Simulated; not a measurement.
# Ni6Sn8, a composed functional: a self-consistent calculation at fixed positions

Program: an electronic-structure code (development build), plane waves with its own PAW datasets. The cell is a known structure type with other elements put in, then strained and with its atoms displaced. It was generated, and needn't be a real material.

## Input

Lengths are in Å, energies in eV and positions fractional. Keys for the starting density, mixing and convergence are left out.

```yaml
crystal:
  lattice:
    - [-0.009232, 5.399565, 5.472923]
    - [5.406376, 0.025682, 5.438009]
    - [5.434042, 5.392318, -0.001984]
  atoms:
    - { symbol: Ni, position: [0.11233, 0.114545, 0.109922] }
    - { symbol: Ni, position: [0.878353, 0.881711, 0.818338] }
    - { symbol: Ni, position: [0.483127, 0.488384, 0.498553] }
    - { symbol: Ni, position: [0.949764, 0.590542, 0.464099] }
    - { symbol: Ni, position: [0.479781, 0.499862, 0.013152] }
    - { symbol: Ni, position: [0.490462, 0.981401, 0.496301] }
    - { symbol: Sn, position: [0.247852, 0.262575, 0.261653] }
    - { symbol: Sn, position: [0.253926, 0.787046, 0.721039] }
    - { symbol: Sn, position: [0.240935, 0.278087, 0.727372] }
    - { symbol: Sn, position: [0.754373, 0.282892, 0.747517] }
    - { symbol: Sn, position: [0.697424, 0.288054, 0.276619] }
    - { symbol: Sn, position: [0.781927, 0.749781, 0.705677] }
    - { symbol: Sn, position: [0.225291, 0.765045, 0.238535] }
    - { symbol: Sn, position: [0.722796, 0.738082, 0.289374] }
kpoints:
  mp_grid: { grid: [3, 3, 3], shift: [0.5, 0.0, 0.5] }
magnetization:
  spin_polarized: false
scf:
  occupations: { method: fermi_dirac }
  lower_state_search: "off"
hamiltonian:
  pseudopotentials: { kind: paw }
  xc: { exchange: { pbe: 0.29, rpbe: 0.71 }, correlation: lda }
basis:
  ecutwfc: 420
```

## Result

- Free energy: -83936.3768 eV per cell, -5995.4555 eV per atom (its zero depends on the PAW datasets)
- Energy extrapolated to zero smearing: -83936.2364 eV per cell
- Valence electrons: 220
- k-points at the start of the run: 14
- Spin: not polarised

Electrons near each atom are the smooth valence density's integral over a sphere (radii in Å: Ni 1.38, Sn 1.40). The spheres may overlap, only waves up to 11 Å⁻¹ are summed, and the values aren't ionic charges.

| Atom | Electrons |
|---|---|
| Ni 1 | 17.88 |
| Ni 2 | 17.94 |
| Ni 3 | 17.83 |
| Ni 4 | 18.15 |
| Ni 5 | 17.61 |
| Ni 6 | 17.83 |
| Sn 7 | 12.22 |
| Sn 8 | 12.33 |
| Sn 9 | 12.27 |
| Sn 10 | 12.21 |
| Sn 11 | 12.33 |
| Sn 12 | 12.64 |
| Sn 13 | 12.47 |
| Sn 14 | 12.42 |

Long-wave Fourier components of the smooth valence density, as its integral over the cell times exp(-iG·r), in electrons:

| h k l | d, Å | Re | Im |
|---|---|---|---|
| 1 0 0 | 6.279 | -10.0 | 0.13 |
| 0 0 1 | 6.268 | -25.6 | -1.32 |
| 1 1 1 | 6.266 | 17.1 | -6.19 |
| 0 1 0 | 6.226 | -11.4 | 10.5 |
| 1 1 0 | 5.456 | 3.72 | 4.15 |
| 0 1 1 | 5.425 | -2.11 | -6.83 |
| 1 0 1 | 5.383 | -0.57 | -4.20 |
| 1 0 -1 | 3.860 | 30.6 | -17.5 |
| 2 1 1 | 3.844 | -29.1 | -10.4 |
| 1 2 1 | 3.834 | -27.8 | 9.88 |
| 1 1 2 | 3.828 | -26.5 | -16.2 |
| 0 1 -1 | 3.820 | 24.7 | -22.4 |
| 1 -1 0 | 3.814 | 37.3 | -17.3 |
| 2 1 0 | 3.295 | -45.4 | -5.39 |

This state isn't known to be the ground state.
